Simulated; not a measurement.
# Bi4I2Tm2O8, PBE: a self-consistent calculation at fixed positions

Program: an electronic-structure code (development build), plane waves with its own PAW datasets. The cell is a slab in vacuum. It was generated, and needn't be a real material.

## Input

Lengths are in Å, energies in eV and positions fractional. Keys for the starting density, mixing and convergence are left out.

```yaml
crystal:
  lattice:
    - [9.416784, 0.0, 0.0]
    - [0.002597, 4.00099, 0.0]
    - [0.0, 0.0, 16.159224]
  atoms:
    - { symbol: Bi, position: [0.737322, 0.468261, 0.042252] }
    - { symbol: Bi, position: [0.708838, 0.615105, 0.301871] }
    - { symbol: Bi, position: [0.275988, 0.478824, 0.048683] }
    - { symbol: Bi, position: [0.281172, 0.436278, 0.309324] }
    - { symbol: I, position: [0.493175, 0.078712, 0.19581] }
    - { symbol: I, position: [0.497951, 0.029469, 0.448452] }
    - { symbol: Tm, position: [0.987108, 0.025711, 0.174003] }
    - { symbol: Tm, position: [0.998001, 0.954329, 0.414449] }
    - { symbol: O, position: [0.845015, 0.522275, 0.174459] }
    - { symbol: O, position: [0.823799, 0.515051, 0.430214] }
    - { symbol: O, position: [0.86167, 0.032137, 0.06351] }
    - { symbol: O, position: [0.840272, 0.004046, 0.30482] }
    - { symbol: O, position: [0.159019, 0.44362, 0.185585] }
    - { symbol: O, position: [0.177784, 0.530898, 0.424682] }
    - { symbol: O, position: [0.126212, 0.989358, 0.053141] }
    - { symbol: O, position: [0.167762, 0.948681, 0.294901] }
kpoints:
  mp_grid: { grid: [2, 5, 1], shift: [0.5, 0.5, 0.0] }
magnetization:
  spin_polarized: false
scf:
  occupations: { method: fermi_dirac }
  lower_state_search: "off"
hamiltonian:
  pseudopotentials: { kind: paw }
  xc: pbe
basis:
  ecutwfc: 420
```

## Result

- Free energy: -94973.1670 eV per cell, -5935.8229 eV per atom (its zero depends on the PAW datasets)
- Energy extrapolated to zero smearing: -94972.6411 eV per cell
- Valence electrons: 188
- k-points at the start of the run: 5
- Spin: not polarised

Electrons near each atom are the smooth valence density's integral over a sphere (radii in Å: Bi 1.40, I 1.40, Tm 1.40, O 0.95). The spheres may overlap, only waves up to 11 Å⁻¹ are summed, and the values aren't ionic charges.

| Atom | Electrons |
|---|---|
| Bi 1 | 12.63 |
| Bi 2 | 12.77 |
| Bi 3 | 12.50 |
| Bi 4 | 12.77 |
| I 5 | 15.11 |
| I 6 | 15.00 |
| Tm 7 | 20.83 |
| Tm 8 | 20.66 |
| O 9 | 5.56 |
| O 10 | 5.45 |
| O 11 | 5.60 |
| O 12 | 5.69 |
| O 13 | 5.53 |
| O 14 | 5.53 |
| O 15 | 5.46 |
| O 16 | 5.59 |

Long-wave Fourier components of the smooth valence density, as its integral over the cell times exp(-iG·r), in electrons:

| h k l | d, Å | Re | Im |
|---|---|---|---|
| 0 0 1 | 16.159 | 0.34 | -120 |
| 1 0 0 | 9.417 | 27.7 | 1.10 |
| 1 0 1 | 8.136 | 4.09 | -18.6 |
| 1 0 -1 | 8.136 | 3.60 | 21.7 |
| 0 0 2 | 8.080 | -0.86 | 2.84 |
| 1 0 2 | 6.132 | 1.33 | -1.83 |
| 1 0 -2 | 6.132 | -2.39 | 3.32 |
| 0 0 3 | 5.386 | -2.29 | -39.1 |
| 2 0 0 | 4.708 | 6.52 | 5.92 |
| 1 0 3 | 4.676 | -3.30 | -20.7 |
| 1 0 -3 | 4.676 | -4.14 | 17.6 |
| 2 0 1 | 4.520 | -20.3 | -4.30 |
| 2 0 -1 | 4.520 | -27.8 | 9.32 |
| 2 0 2 | 4.068 | 2.24 | -3.35 |

This state isn't known to be the ground state.
